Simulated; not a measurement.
# Pu2O4, PBEsol +U: a self-consistent calculation at fixed positions

Program: an electronic-structure code (development build), plane waves with its own PAW datasets. The cell is a known structure type with other elements put in, at an estimated volume. It was generated, and needn't be a real material.

## Input

Lengths are in Å, energies in eV and positions fractional. Keys for the starting density, mixing and convergence are left out.

```yaml
crystal:
  lattice:
    - [2.70280681, 2.70280681, 0.0]
    - [-2.70280681, 2.70280681, 0.0]
    - [0.0, 0.0, 5.40561361]
  atoms:
    - { symbol: Pu, position: [0.0, 0.0, 0.0], spin: 4.0 }
    - { symbol: Pu, position: [0.5, 0.5, 0.5], spin: 4.0 }
    - { symbol: O, position: [0.5, 0.0, 0.25] }
    - { symbol: O, position: [0.0, 0.5, 0.75] }
    - { symbol: O, position: [0.5, 0.0, 0.75] }
    - { symbol: O, position: [0.0, 0.5, 0.25] }
kpoints:
  mp_grid: { grid: [5, 5, 4], shift: [0.5, 0.5, 0.0] }
magnetization:
  spin_polarized: true
scf:
  occupations: { method: fermi_dirac }
hamiltonian:
  pseudopotentials: { kind: paw }
  xc: pbesol
  hubbard:
    projectors: all-electron-ortho-atomic
    sites: [{ species: Pu, l: f, u_eff: 2.93 }]
basis:
  ecutwfc: 420
```

## Result

- Free energy: -32008.3234 eV per cell, -5334.7206 eV per atom (its zero depends on the PAW datasets)
- Energy extrapolated to zero smearing: -32008.3223 eV per cell
- Valence electrons: 56
- k-points at the start of the run: 51 (the crystal's symmetry wasn't imposed)
- Spin: collinear
- Total spin moment of the cell: about 8.0 μB

Electrons near each atom are the smooth valence density's integral over a sphere (radii in Å: Pu 1.40, O 0.95). The spheres may overlap, only waves up to 11 Å⁻¹ are summed, and the values aren't ionic charges. The spin moments are the program's own, from other spheres that don't overlap.

| Atom | Electrons | Spin moment, μB |
|---|---|---|
| Pu 1 | 13.24 | 3.71 |
| Pu 2 | 13.24 | 3.71 |
| O 3 | 5.71 | -0.07 |
| O 4 | 5.71 | -0.07 |
| O 5 | 5.71 | -0.07 |
| O 6 | 5.71 | -0.07 |

Long-wave Fourier components of the smooth valence density, as the integral over the cell of the density times exp(-iG·r), in electrons:

| h k l | d, Å | Re | Im |
|---|---|---|---|
| 0 1 1 | 3.121 | 15.5 | 0.00 |
| 0 1 -1 | 3.121 | 15.5 | 0.00 |
| 1 0 1 | 3.121 | 15.5 | 0.00 |
| 1 0 -1 | 3.121 | 15.5 | 0.00 |
| 1 1 0 | 2.703 | -4.16 | 0.00 |
| 1 -1 0 | 2.703 | -4.16 | 0.00 |
| 0 0 2 | 2.703 | -4.15 | 0.00 |
| 0 2 0 | 1.911 | 17.3 | 0.00 |
| 2 0 0 | 1.911 | 17.3 | 0.00 |
| 1 1 2 | 1.911 | 17.3 | 0.00 |
| 1 1 -2 | 1.911 | 17.3 | 0.00 |
| 1 -1 2 | 1.911 | 17.3 | 0.00 |
| 1 -1 -2 | 1.911 | 17.3 | 0.00 |
| 1 2 0 | 1.709 | -0.07 | 0.00 |

This state isn't known to be the ground state. An open f shell has many self-consistent states, and a run often ends in a higher one.
